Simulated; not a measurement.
# WBr6Cd2, PBEsol: a self-consistent calculation at fixed positions

Program: an electronic-structure code (development build), plane waves with its own PAW datasets. The cell is a known structure type with other elements put in, then strained and with its atoms displaced. It was generated, and needn't be a real material.

## Input

Lengths are in Å, energies in eV and positions fractional. Keys for the starting density, mixing and convergence are left out.

```yaml
crystal:
  lattice:
    - [-0.042158, 5.201842, 5.203629]
    - [5.16633, -0.017097, 5.178569]
    - [5.153276, 5.163728, -0.004043]
  atoms:
    - { symbol: W, position: [0.002544, 0.016466, 0.006882] }
    - { symbol: Br, position: [0.753064, 0.246831, 0.241994] }
    - { symbol: Br, position: [0.251748, 0.730527, 0.241323] }
    - { symbol: Br, position: [0.242424, 0.742419, 0.786405] }
    - { symbol: Br, position: [0.755717, 0.237437, 0.768209] }
    - { symbol: Br, position: [0.249549, 0.236336, 0.765335] }
    - { symbol: Br, position: [0.751872, 0.774021, 0.22288] }
    - { symbol: Cd, position: [0.252171, 0.254666, 0.239699] }
    - { symbol: Cd, position: [0.746712, 0.760197, 0.750032] }
kpoints:
  mp_grid: { grid: [3, 3, 3], shift: [0.0, 0.5, 0.5] }
magnetization:
  spin_polarized: false
scf:
  occupations: { method: fermi_dirac }
  lower_state_search: "off"
hamiltonian:
  pseudopotentials: { kind: paw }
  xc: pbesol
basis:
  ecutwfc: 420
```

## Result

- Free energy: -43045.7445 eV per cell, -4782.8605 eV per atom (its zero depends on the PAW datasets)
- Energy extrapolated to zero smearing: -43045.6593 eV per cell
- Valence electrons: 96
- k-points at the start of the run: 14
- Spin: not polarised

Electrons near each atom are the smooth valence density's integral over a sphere (radii in Å: W 1.40, Br 1.40, Cd 1.40). The spheres may overlap, only waves up to 11 Å⁻¹ are summed, and the values aren't ionic charges.

| Atom | Electrons |
|---|---|
| W 1 | 12.34 |
| Br 2 | 6.09 |
| Br 3 | 6.05 |
| Br 4 | 6.05 |
| Br 5 | 6.05 |
| Br 6 | 6.09 |
| Br 7 | 6.04 |
| Cd 8 | 18.47 |
| Cd 9 | 18.47 |

Long-wave Fourier components of the smooth valence density, as its integral over the cell times exp(-iG·r), in electrons:

| h k l | d, Å | Re | Im |
|---|---|---|---|
| 1 0 0 | 6.032 | 11.6 | -0.18 |
| 0 1 0 | 5.993 | 13.1 | -1.16 |
| 0 0 1 | 5.973 | 16.7 | -0.56 |
| 1 1 1 | 5.967 | 12.5 | -1.69 |
| 1 1 0 | 5.193 | -13.1 | 1.85 |
| 1 0 1 | 5.191 | -13.2 | -1.75 |
| 0 1 1 | 5.181 | -13.2 | 0.24 |
| 1 -1 0 | 3.687 | 31.0 | 3.63 |
| 2 1 1 | 3.679 | 31.0 | -2.15 |
| 1 0 -1 | 3.678 | 31.3 | -1.05 |
| 0 1 -1 | 3.664 | 31.2 | -2.49 |
| 1 2 1 | 3.657 | 30.6 | -2.66 |
| 1 1 2 | 3.648 | 31.2 | -0.04 |
| 2 0 1 | 3.144 | 5.79 | -0.50 |

This state isn't known to be the ground state.
